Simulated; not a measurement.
# PSi, PBE: a self-consistent calculation at fixed positions

Program: an electronic-structure code (development build), plane waves with its own PAW datasets. The cell is a known structure type with other elements put in, then strained and with its atoms displaced. It was generated, and needn't be a real material.

## Input

Lengths are in Å, energies in eV and positions fractional. Keys for the starting density, mixing and convergence are left out.

```yaml
crystal:
  lattice:
    - [0.004075, 2.636654, 2.654688]
    - [2.625101, 0.027786, 2.630976]
    - [2.667086, 2.654927, -0.014199]
  atoms:
    - { symbol: P, position: [0.203107, 0.296729, 0.152277] }
    - { symbol: Si, position: [0.966907, 0.972728, 0.068143] }
kpoints:
  mp_grid: { grid: [6, 6, 6], shift: [0.0, 0.5, 0.0] }
magnetization:
  spin_polarized: false
scf:
  occupations: { method: fermi_dirac }
  lower_state_search: "off"
hamiltonian:
  pseudopotentials: { kind: paw }
  xc: pbe
basis:
  ecutwfc: 420
```

## Result

- Free energy: -1390.0531 eV per cell, -695.0265 eV per atom (its zero depends on the PAW datasets)
- Energy extrapolated to zero smearing: -1390.0311 eV per cell
- Valence electrons: 9
- k-points at the start of the run: 108
- Spin: not polarised

Electrons near each atom are the smooth valence density's integral over a sphere (radii in Å: P 1.39, Si 1.40). The spheres may overlap, only waves up to 11 Å⁻¹ are summed, and the values aren't ionic charges.

| Atom | Electrons |
|---|---|
| P 1 | 4.99 |
| Si 2 | 3.80 |

Long-wave Fourier components of the smooth valence density, as its integral over the cell times exp(-iG·r), in electrons:

| h k l | d, Å | Re | Im |
|---|---|---|---|
| 0 0 1 | 3.079 | 2.09 | -1.98 |
| 1 1 1 | 3.057 | -0.02 | 1.43 |
| 1 0 0 | 3.051 | 1.64 | -1.58 |
| 0 1 0 | 3.015 | 0.51 | -1.57 |
| 1 1 0 | 2.650 | -0.68 | 0.22 |
| 0 1 1 | 2.643 | -0.59 | -0.60 |
| 1 0 1 | 2.632 | -0.12 | -1.20 |
| 1 0 -1 | 1.885 | 0.21 | -0.03 |
| 1 1 2 | 1.882 | 0.06 | 0.17 |
| 2 1 1 | 1.871 | 0.00 | 0.09 |
| 0 1 -1 | 1.864 | 0.09 | -0.12 |
| 1 2 1 | 1.858 | -0.07 | 0.01 |
| 1 -1 0 | 1.849 | 0.00 | 0.05 |
| 0 1 2 | 1.607 | -0.07 | -0.06 |

This state isn't known to be the ground state.
